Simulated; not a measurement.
# Ca2Ni2N2, r2SCAN: a self-consistent calculation at fixed positions

Program: an electronic-structure code (development build), plane waves with its own PAW datasets. The cell matches entry 1005001 of the Crystallography Open Database, at 1.043 times its volume per atom.

## Input

Lengths are in Å, energies in eV and positions fractional. Keys for the starting density, mixing and convergence are left out.

```yaml
crystal:
  lattice:
    - [3.631225, 0.0, 0.0]
    - [0.0, 3.631225, 0.0]
    - [0.0, 0.0, 7.10811]
  atoms:
    - { symbol: Ca, position: [0.0, 0.0, 0.25] }
    - { symbol: Ca, position: [0.0, 0.0, 0.75] }
    - { symbol: Ni, position: [0.5, 0.5, 0.0] }
    - { symbol: Ni, position: [0.5, 0.5, 0.5] }
    - { symbol: "N", position: [0.0, 0.5, 0.0] }
    - { symbol: "N", position: [0.5, 0.0, 0.5] }
kpoints:
  mp_grid: { grid: [5, 5, 3], shift: [0.5, 0.5, 0.5] }
magnetization:
  spin_polarized: false
scf:
  occupations: { method: fermi_dirac, width: 0.0185 }
  lower_state_search: "off"
hamiltonian:
  pseudopotentials: { kind: paw }
  xc: r2scan
basis:
  ecutwfc: 500
```

## Result

- Free energy: -16107.9111 eV per cell, -2684.6518 eV per atom (its zero depends on the PAW datasets)
- Energy extrapolated to zero smearing: -16107.9049 eV per cell
- Valence electrons: 66
- k-points at the start of the run: 12
- Spin: not polarised

Electrons near each atom are the smooth valence density's integral over a sphere (radii in Å: Ca 1.40, Ni 1.38, N 1.02). The spheres may overlap, only waves up to 11 Å⁻¹ are summed, and the values aren't ionic charges.

| Atom | Electrons |
|---|---|
| Ca 1 | 8.59 |
| Ca 2 | 8.59 |
| Ni 3 | 18.21 |
| Ni 4 | 18.21 |
| N 5 | 4.93 |
| N 6 | 4.93 |

Long-wave Fourier components of the smooth valence density, as its integral over the cell times exp(-iG·r), in electrons:

| h k l | d, Å | Re | Im |
|---|---|---|---|
| 0 1 0 | 3.631 | -16.5 | 0.00 |
| 1 0 0 | 3.631 | -16.5 | 0.00 |
| 0 0 2 | 3.554 | 24.2 | 0.00 |
| 0 1 1 | 3.234 | -7.29 | 0.00 |
| 0 1 -1 | 3.234 | -7.29 | 0.00 |
| 1 0 1 | 3.234 | 7.29 | 0.00 |
| 1 0 -1 | 3.234 | 7.29 | 0.00 |
| 1 1 0 | 2.568 | 29.0 | 0.00 |
| 1 -1 0 | 2.568 | 29.0 | 0.00 |
| 0 1 2 | 2.540 | -34.4 | 0.00 |
| 0 1 -2 | 2.540 | -34.4 | 0.00 |
| 1 0 2 | 2.540 | -34.4 | 0.00 |
| 1 0 -2 | 2.540 | -34.4 | 0.00 |
| 1 1 2 | 2.081 | 9.60 | 0.00 |

This state isn't known to be the ground state.
